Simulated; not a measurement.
# CaCrO3, a composed functional: a self-consistent calculation at fixed positions

Program: an electronic-structure code (development build), plane waves with its own PAW datasets. The cell is a known structure type with other elements put in, at an estimated volume. It was generated, and needn't be a real material.

## Input

Lengths are in Å, energies in eV and positions fractional. Keys for the starting density, mixing and convergence are left out.

```yaml
crystal:
  lattice:
    - [3.88226691, 0.0, 0.0]
    - [0.0, 3.88226691, 0.0]
    - [0.0, 0.0, 3.88226691]
  atoms:
    - { symbol: Ca, position: [0.0, 0.0, 0.0] }
    - { symbol: Cr, position: [0.5, 0.5, 0.5], spin: 3.0 }
    - { symbol: O, position: [0.0, 0.0, 0.5] }
    - { symbol: O, position: [0.5, 0.0, 0.0] }
    - { symbol: O, position: [0.0, 0.5, 0.0] }
kpoints:
  mp_grid: { grid: [3, 3, 3], shift: [0, 0, 0] }
magnetization:
  spin_polarized: true
scf:
  occupations: { method: gaussian, width: 0.2185 }
hamiltonian:
  pseudopotentials: { kind: paw }
  xc:
    exchange: pbe
    correlation: pbe
    exx: { coeff: 0.328, omega: 0.218 }
basis:
  ecutwfc: 420
```

## Result

The hybrid ran on the mesh above. Its free energy and density were then corrected to a 5×5×5 mesh, by adding the change that a PBE run showed between the two meshes.

- Free energy: -6888.3346 eV per cell, -1377.6669 eV per atom (its zero depends on the PAW datasets)
- Valence electrons: 42
- Spin: collinear
- Total spin moment of the cell: about 1.7 μB

Electrons near each atom are the smooth valence density's integral over a sphere (radii in Å: Ca 1.40, Cr 1.40, O 0.95). The spheres may overlap, only waves up to 11 Å⁻¹ are summed, and the values aren't ionic charges. The spin moments are the program's own, from other spheres that don't overlap.

| Atom | Electrons | Spin moment, μB |
|---|---|---|
| Ca 1 | 10.43 | -0.09 |
| Cr 2 | 12.34 | 3.77 |
| O 3 | 5.64 | -0.57 |
| O 4 | 5.64 | -0.57 |
| O 5 | 5.59 | -0.72 |

Long-wave Fourier components of the smooth valence density, as the integral over the cell of the density times exp(-iG·r), in electrons:

| h k l | d, Å | Re | Im |
|---|---|---|---|
| 0 0 1 | 3.882 | 1.45 | 0.00 |
| 0 1 0 | 3.882 | 1.55 | 0.00 |
| 1 0 0 | 3.882 | 1.45 | 0.00 |
| 0 1 1 | 2.745 | 9.81 | 0.00 |
| 0 1 -1 | 2.745 | 9.96 | 0.00 |
| 1 0 1 | 2.745 | 9.66 | 0.00 |
| 1 0 -1 | 2.745 | 9.81 | 0.00 |
| 1 1 0 | 2.745 | 9.81 | 0.00 |
| 1 -1 0 | 2.745 | 9.96 | 0.00 |
| 1 1 1 | 2.241 | -13.8 | 0.00 |
| 1 1 -1 | 2.241 | -13.7 | 0.00 |
| 1 -1 1 | 2.241 | -13.5 | 0.00 |
| 1 -1 -1 | 2.241 | -13.7 | 0.00 |
| 0 0 2 | 1.941 | 18.6 | 0.00 |

This state isn't known to be the ground state. The atoms' spin moments are those before the correction to the finer mesh. A hybrid can settle in a wrong state on a partly filled d or f shell, so these values are doubtful.
